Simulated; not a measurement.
# NiV2Se4, RPBE +U: a self-consistent calculation at fixed positions

Program: an electronic-structure code (development build), plane waves with its own PAW datasets. The cell is strained, with displaced atoms. It was generated, and needn't be a real material.

## Input

Lengths are in Å, energies in eV and positions fractional. Keys for the starting density, mixing and convergence are left out.

```yaml
crystal:
  lattice:
    - [0.060031, 3.58252, 0.035841]
    - [6.347471, -1.678264, 0.067585]
    - [2.657446, -0.008801, -5.400943]
  atoms:
    - { symbol: Ni, position: [0.996028, 0.012386, 0.010669], spin: 2.0 }
    - { symbol: V, position: [0.738328, 0.478577, 0.293852], spin: 2.0 }
    - { symbol: V, position: [0.272108, 0.528511, 0.687868], spin: 2.0 }
    - { symbol: Se, position: [0.618832, 0.265548, 0.034669] }
    - { symbol: Se, position: [0.336741, 0.729917, 0.962959] }
    - { symbol: Se, position: [0.074398, 0.226085, 0.530202] }
    - { symbol: Se, position: [0.870762, 0.783853, 0.445934] }
kpoints:
  mp_grid: { grid: [5, 3, 4], shift: [0.0, 0.5, 0.0] }
magnetization:
  spin_polarized: true
scf:
  occupations: { method: gaussian, width: 0.1764 }
  lower_state_search: "off"
hamiltonian:
  pseudopotentials: { kind: paw }
  xc: rpbe
  hubbard:
    projectors: atomic
    sites:
      - { species: Ni, l: d, u: 3.79, j: 0.91 }
      - { species: V, l: d, u: 7.65, j: 0.65 }
basis:
  ecutwfc: 420
```

## Result

- Free energy: -33570.2271 eV per cell, -4795.7467 eV per atom (its zero depends on the PAW datasets)
- Energy extrapolated to zero smearing: -33570.2116 eV per cell
- Valence electrons: 108
- k-points at the start of the run: 31
- Spin: collinear
- Total spin moment of the cell: about 6.0 μB

Electrons near each atom are the smooth valence density's integral over a sphere (radii in Å: Ni 1.38, V 1.40, Se 1.40). The spheres may overlap, only waves up to 11 Å⁻¹ are summed, and the values aren't ionic charges. The spin moments are the program's own, from other spheres that don't overlap.

| Atom | Electrons | Spin moment, μB |
|---|---|---|
| Ni 1 | 17.53 | 1.12 |
| V 2 | 12.44 | 2.23 |
| V 3 | 12.30 | 2.39 |
| Se 4 | 15.20 | -0.08 |
| Se 5 | 15.14 | -0.11 |
| Se 6 | 15.26 | -0.23 |
| Se 7 | 15.30 | -0.22 |

Long-wave Fourier components of the smooth valence density, as its integral over the cell times exp(-iG·r), in electrons:

| h k l | d, Å | Re | Im |
|---|---|---|---|
| 0 1 0 | 5.757 | -3.87 | -0.97 |
| 0 0 1 | 5.435 | 9.29 | -3.34 |
| 0 1 1 | 5.230 | 13.0 | -2.27 |
| 1 0 0 | 3.458 | 16.3 | 1.59 |
| 1 -1 0 | 3.381 | 13.7 | 2.86 |
| 0 1 -1 | 3.306 | 15.2 | 0.22 |
| 0 2 1 | 3.168 | 15.4 | -3.57 |
| 1 -1 -1 | 3.078 | 6.80 | -1.67 |
| 1 0 1 | 3.075 | 7.32 | -4.99 |
| 0 1 2 | 3.006 | 8.81 | -2.74 |
| 0 2 0 | 2.878 | -11.9 | -2.11 |
| 1 0 -1 | 2.782 | -36.7 | -1.49 |
| 1 1 1 | 2.724 | 29.4 | 4.41 |
| 0 0 2 | 2.718 | 36.3 | -0.24 |

This state isn't known to be the ground state.
